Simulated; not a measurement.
# BaAlGeH, r2SCAN: a self-consistent calculation at fixed positions

Program: an electronic-structure code (development build), plane waves with its own PAW datasets. The cell matches entry 4302558 of the Crystallography Open Database, at 1.022 times its volume per atom.

## Input

Lengths are in Å, energies in eV and positions fractional. Keys for the starting density, mixing and convergence are left out.

```yaml
crystal:
  lattice:
    - [2.188371, 3.790367, 0.0]
    - [-2.188371, 3.790367, 0.0]
    - [0.0, 0.0, 5.254358]
  atoms:
    - { symbol: Ba, position: [0.0, 0.0, 0.0] }
    - { symbol: Al, position: [0.66667, 0.66666, 0.5395] }
    - { symbol: Ge, position: [0.33333, 0.33334, 0.4551] }
    - { symbol: H, position: [0.66667, 0.66666, 0.8703] }
kpoints:
  mp_grid: { grid: [5, 5, 4], shift: [0.0, 0.0, 0.0] }
magnetization:
  spin_polarized: false
scf:
  occupations: { method: fermi_dirac }
  lower_state_search: "off"
hamiltonian:
  pseudopotentials: { kind: paw }
  xc: r2scan
basis:
  ecutwfc: 500
```

## Result

- Free energy: -10826.2586 eV per cell, -2706.5647 eV per atom (its zero depends on the PAW datasets)
- Energy extrapolated to zero smearing: -10826.2584 eV per cell
- Valence electrons: 28
- k-points at the start of the run: 17
- Spin: not polarised

Electrons near each atom are the smooth valence density's integral over a sphere (radii in Å: Ba 1.40, Al 1.40, Ge 1.40, H 0.66). The spheres may overlap, only waves up to 11 Å⁻¹ are summed, and the values aren't ionic charges.

| Atom | Electrons |
|---|---|
| Ba 1 | 7.36 |
| Al 2 | 2.16 |
| Ge 3 | 13.07 |
| H 4 | 0.70 |

Long-wave Fourier components of the smooth valence density, as its integral over the cell times exp(-iG·r), in electrons:

| h k l | d, Å | Re | Im |
|---|---|---|---|
| 0 0 1 | 5.254 | -6.16 | -2.32 |
| 1 0 0 | 3.790 | -1.62 | -7.95 |
| 1 1 0 | 3.790 | -1.62 | 7.95 |
| 0 1 0 | 3.790 | -1.62 | -7.95 |
| 1 0 1 | 3.074 | 5.28 | 9.24 |
| 1 0 -1 | 3.074 | 11.3 | 7.20 |
| 0 1 1 | 3.074 | 5.28 | 9.24 |
| 0 1 -1 | 3.074 | 11.3 | 7.20 |
| 1 1 1 | 3.074 | 11.3 | -7.20 |
| 1 1 -1 | 3.074 | 5.28 | -9.24 |
| 0 0 2 | 2.627 | 10.1 | 5.36 |
| 1 -1 0 | 2.188 | 9.70 | 0.00 |
| 2 1 0 | 2.188 | 9.70 | 0.00 |
| 1 2 0 | 2.188 | 9.70 | 0.00 |

This state isn't known to be the ground state.
